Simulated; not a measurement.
# Rh2Bi2, PBE: a self-consistent calculation at fixed positions

Program: an electronic-structure code (development build), plane waves with its own PAW datasets. The cell is a known structure type with other elements put in, then strained and with its atoms displaced. It was generated, and needn't be a real material.

## Input

Lengths are in Å, energies in eV and positions fractional. Keys for the starting density, mixing and convergence are left out.

```yaml
crystal:
  lattice:
    - [9.488452, -0.001486, 0.025191]
    - [-0.00101, 6.569383, -0.083296]
    - [0.014608, -0.07104, 5.45122]
  atoms:
    - { symbol: Rh, position: [0.015277, 0.484498, 0.598376] }
    - { symbol: Rh, position: [0.525153, 0.001173, 0.439356] }
    - { symbol: Bi, position: [0.002768, 0.027348, 0.050361] }
    - { symbol: Bi, position: [0.491195, 0.488044, 0.007735] }
kpoints:
  mp_grid: { grid: [2, 3, 4], shift: [0.5, 0.5, 0.5] }
magnetization:
  spin_polarized: false
scf:
  occupations: { method: fermi_dirac }
  lower_state_search: "off"
hamiltonian:
  pseudopotentials: { kind: paw }
  xc: pbe
basis:
  ecutwfc: 420
```

## Result

- Free energy: -37584.2677 eV per cell, -9396.0669 eV per atom (its zero depends on the PAW datasets)
- Energy extrapolated to zero smearing: -37583.8978 eV per cell
- Valence electrons: 64
- k-points at the start of the run: 12
- Spin: not polarised

Electrons near each atom are the smooth valence density's integral over a sphere (radii in Å: Rh 1.40, Bi 1.40). The spheres may overlap, only waves up to 11 Å⁻¹ are summed, and the values aren't ionic charges.

| Atom | Electrons |
|---|---|
| Rh 1 | 15.61 |
| Rh 2 | 15.61 |
| Bi 3 | 12.55 |
| Bi 4 | 12.56 |

Long-wave Fourier components of the smooth valence density, as its integral over the cell times exp(-iG·r), in electrons:

| h k l | d, Å | Re | Im |
|---|---|---|---|
| 1 0 0 | 9.488 | 0.14 | -0.02 |
| 0 1 0 | 6.568 | -0.08 | -4.82 |
| 0 0 1 | 5.450 | -2.17 | -1.28 |
| 1 -1 0 | 5.401 | -5.06 | 6.61 |
| 1 1 0 | 5.400 | -5.47 | 1.64 |
| 2 0 0 | 4.744 | 49.1 | -6.13 |
| 1 0 1 | 4.737 | 2.46 | 8.56 |
| 1 0 -1 | 4.715 | -0.56 | -12.0 |
| 0 1 -1 | 4.248 | -2.31 | 14.0 |
| 0 1 1 | 4.142 | -2.01 | -16.4 |
| 1 -1 1 | 3.883 | 40.5 | -8.55 |
| 1 1 -1 | 3.871 | 40.4 | 3.76 |
| 2 -1 0 | 3.846 | -0.14 | 0.81 |
| 2 1 0 | 3.845 | -0.64 | -6.67 |

This state isn't known to be the ground state.
